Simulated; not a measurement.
# Pt3Ce3Mg3, r2SCAN: a self-consistent calculation at fixed positions

Program: an electronic-structure code (development build), plane waves with its own PAW datasets. The cell matches entry 1534567 of the Crystallography Open Database, at 1.038 times its volume per atom.

## Input

Lengths are in Å, energies in eV and positions fractional. Keys for the starting density, mixing and convergence are left out.

```yaml
crystal:
  lattice:
    - [7.645349, 0.0, 0.0]
    - [-3.822674, 6.621071, 0.0]
    - [0.0, 0.0, 4.19035]
  atoms:
    - { symbol: Pt, position: [0.0, 0.0, 0.0] }
    - { symbol: Ce, position: [0.41444, 0.0, 0.0] }
    - { symbol: Ce, position: [0.58556, 0.58556, 0.0] }
    - { symbol: Ce, position: [0.0, 0.41444, 0.0] }
    - { symbol: Mg, position: [0.7612, 0.0, 0.5] }
    - { symbol: Mg, position: [0.2388, 0.2388, 0.5] }
    - { symbol: Mg, position: [0.0, 0.7612, 0.5] }
    - { symbol: Pt, position: [0.6667, 0.3333, 0.5] }
    - { symbol: Pt, position: [0.3333, 0.6667, 0.5] }
kpoints:
  mp_grid: { grid: [3, 3, 4], shift: [0.0, 0.0, 0.0] }
magnetization:
  spin_polarized: false
scf:
  occupations: { method: fermi_dirac }
  lower_state_search: standard
hamiltonian:
  pseudopotentials: { kind: paw }
  xc: r2scan
basis:
  ecutwfc: 500
```

## Result

- Free energy: -63166.4619 eV per cell, -7018.4958 eV per atom (its zero depends on the PAW datasets)
- Energy extrapolated to zero smearing: -63166.1423 eV per cell
- Valence electrons: 120
- k-points at the start of the run: 12
- Spin: not polarised

Electrons near each atom are the smooth valence density's integral over a sphere (radii in Å: Pt 1.40, Ce 1.40, Mg 1.40). The spheres may overlap, only waves up to 11 Å⁻¹ are summed, and the values aren't ionic charges.

| Atom | Electrons |
|---|---|
| Pt 1 | 17.02 |
| Ce 2 | 9.25 |
| Ce 3 | 9.25 |
| Ce 4 | 9.25 |
| Mg 5 | 9.02 |
| Mg 6 | 9.02 |
| Mg 7 | 9.02 |
| Pt 8 | 16.99 |
| Pt 9 | 16.99 |

Long-wave Fourier components of the smooth valence density, as its integral over the cell times exp(-iG·r), in electrons:

| h k l | d, Å | Re | Im |
|---|---|---|---|
| 1 0 0 | 6.621 | 3.55 | 0.00 |
| 0 1 0 | 6.621 | 3.55 | 0.00 |
| 1 -1 0 | 6.621 | 3.53 | 0.00 |
| 0 0 1 | 4.190 | -17.2 | 0.00 |
| 1 1 0 | 3.823 | 24.9 | 2.48 |
| 2 -1 0 | 3.823 | 24.9 | -2.48 |
| 1 -2 0 | 3.823 | 24.9 | 2.48 |
| 0 1 1 | 3.541 | 12.2 | 0.00 |
| 0 1 -1 | 3.541 | 12.2 | 0.00 |
| 1 0 1 | 3.541 | 12.2 | 0.00 |
| 1 0 -1 | 3.541 | 12.2 | 0.00 |
| 1 -1 1 | 3.541 | 12.2 | 0.00 |
| 1 -1 -1 | 3.541 | 12.2 | 0.00 |
| 2 0 0 | 3.311 | 3.05 | 0.00 |

This state isn't known to be the ground state.
